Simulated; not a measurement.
# CeAg, r2SCAN0: a self-consistent calculation at fixed positions

Program: an electronic-structure code (development build), plane waves with its own PAW datasets. The cell is a known structure type with other elements put in, then strained and with its atoms displaced. It was generated, and needn't be a real material.

## Input

Lengths are in Å, energies in eV and positions fractional. Keys for the starting density, mixing and convergence are left out.

```yaml
crystal:
  lattice:
    - [3.646429, -0.02002, -0.021757]
    - [-0.02002, 3.609555, 0.013946]
    - [-0.021757, 0.013946, 3.595948]
  atoms:
    - { symbol: Ce, position: [0.98439, 0.97446, 0.022806] }
    - { symbol: Ag, position: [0.531856, 0.464541, 0.490437] }
kpoints:
  mp_grid: { grid: [3, 3, 3], shift: [0, 0, 0] }
magnetization:
  spin_polarized: false
scf:
  occupations: { method: fermi_dirac }
hamiltonian:
  pseudopotentials: { kind: paw }
  xc: r2scan0
basis:
  ecutwfc: 500
```

## Result

The hybrid ran on the mesh above. Its free energy and density were then corrected to a 5×5×5 mesh, by adding the change that an r2SCAN run showed between the two meshes.

- Free energy: -14191.0967 eV per cell, -7095.5483 eV per atom (its zero depends on the PAW datasets)
- Valence electrons: 31
- k-points at the start of the run: 14
- Spin: not polarised

Electrons near each atom are the smooth valence density's integral over a sphere (radii in Å: Ce 1.40, Ag 1.40). The spheres may overlap, only waves up to 11 Å⁻¹ are summed, and the values aren't ionic charges.

| Atom | Electrons |
|---|---|
| Ce 1 | 9.27 |
| Ag 2 | 18.28 |

Long-wave Fourier components of the smooth valence density, as its integral over the cell times exp(-iG·r), in electrons:

| h k l | d, Å | Re | Im |
|---|---|---|---|
| 1 0 0 | 3.646 | -8.17 | 3.39 |
| 0 1 0 | 3.609 | -8.12 | -2.21 |
| 0 0 1 | 3.596 | -8.43 | -1.70 |
| 1 -1 0 | 2.579 | 13.4 | -4.81 |
| 1 0 -1 | 2.576 | 13.9 | -2.13 |
| 0 1 1 | 2.557 | 13.8 | 3.14 |
| 1 1 0 | 2.551 | 14.1 | 1.02 |
| 1 0 1 | 2.545 | 14.0 | -1.71 |
| 0 1 -1 | 2.538 | 13.8 | 2.71 |
| 1 -1 -1 | 2.110 | -5.99 | 4.33 |
| 1 1 -1 | 2.083 | -7.09 | 1.07 |
| 1 -1 1 | 2.082 | -6.40 | 2.77 |
| 1 1 1 | 2.078 | -6.91 | -0.48 |
| 2 0 0 | 1.823 | 7.45 | -2.79 |

This state isn't known to be the ground state.
